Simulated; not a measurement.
# Pt2P4, PBE: a self-consistent calculation at fixed positions

Program: an electronic-structure code (development build), plane waves with its own PAW datasets. The cell is a known structure type with other elements put in, then strained and with its atoms displaced. It was generated, and needn't be a real material.

## Input

Lengths are in Å, energies in eV and positions fractional. Keys for the starting density, mixing and convergence are left out.

```yaml
crystal:
  lattice:
    - [5.228318, -0.004179, 0.015143]
    - [-0.004811, 5.853506, 0.02635]
    - [0.008496, 0.01284, 2.888602]
  atoms:
    - { symbol: Pt, position: [0.983108, 0.004874, 0.022426] }
    - { symbol: Pt, position: [0.531888, 0.534335, 0.473709] }
    - { symbol: P, position: [0.150328, 0.339387, 0.045194] }
    - { symbol: P, position: [0.814305, 0.611406, 0.971697] }
    - { symbol: P, position: [0.672245, 0.12935, 0.461338] }
    - { symbol: P, position: [0.372858, 0.876676, 0.490016] }
kpoints:
  mp_grid: { grid: [4, 3, 6], shift: [0.0, 0.5, 0.0] }
magnetization:
  spin_polarized: false
scf:
  occupations: { method: fermi_dirac, width: 0.0893 }
  lower_state_search: "off"
hamiltonian:
  pseudopotentials: { kind: paw }
  xc: pbe
basis:
  ecutwfc: 420
```

## Result

- Free energy: -28067.8822 eV per cell, -4677.9804 eV per atom (its zero depends on the PAW datasets)
- Energy extrapolated to zero smearing: -28067.8379 eV per cell
- Valence electrons: 56
- k-points at the start of the run: 38
- Spin: not polarised

Electrons near each atom are the smooth valence density's integral over a sphere (radii in Å: Pt 1.40, P 1.39). The spheres may overlap, only waves up to 11 Å⁻¹ are summed, and the values aren't ionic charges.

| Atom | Electrons |
|---|---|
| Pt 1 | 17.60 |
| Pt 2 | 17.81 |
| P 3 | 4.91 |
| P 4 | 5.62 |
| P 5 | 5.21 |
| P 6 | 5.09 |

Long-wave Fourier components of the smooth valence density, as its integral over the cell times exp(-iG·r), in electrons:

| h k l | d, Å | Re | Im |
|---|---|---|---|
| 0 1 0 | 5.853 | 0.77 | 2.00 |
| 1 0 0 | 5.228 | -0.42 | 5.56 |
| 1 -1 0 | 3.902 | 22.7 | 2.61 |
| 1 1 0 | 3.896 | 20.8 | -5.89 |
| 0 2 0 | 2.927 | 19.7 | -5.24 |
| 0 0 1 | 2.889 | 0.03 | -3.84 |
| 2 0 0 | 2.614 | 15.9 | -1.82 |
| 0 1 1 | 2.599 | 14.7 | -2.55 |
| 0 1 -1 | 2.581 | 15.2 | -2.41 |
| 1 -2 0 | 2.556 | -3.78 | 0.11 |
| 1 2 0 | 2.552 | 5.27 | 6.27 |
| 1 0 1 | 2.535 | 20.2 | -0.60 |
| 1 0 -1 | 2.522 | 19.6 | -1.09 |
| 2 -1 0 | 2.388 | 2.54 | 3.64 |

This state isn't known to be the ground state.
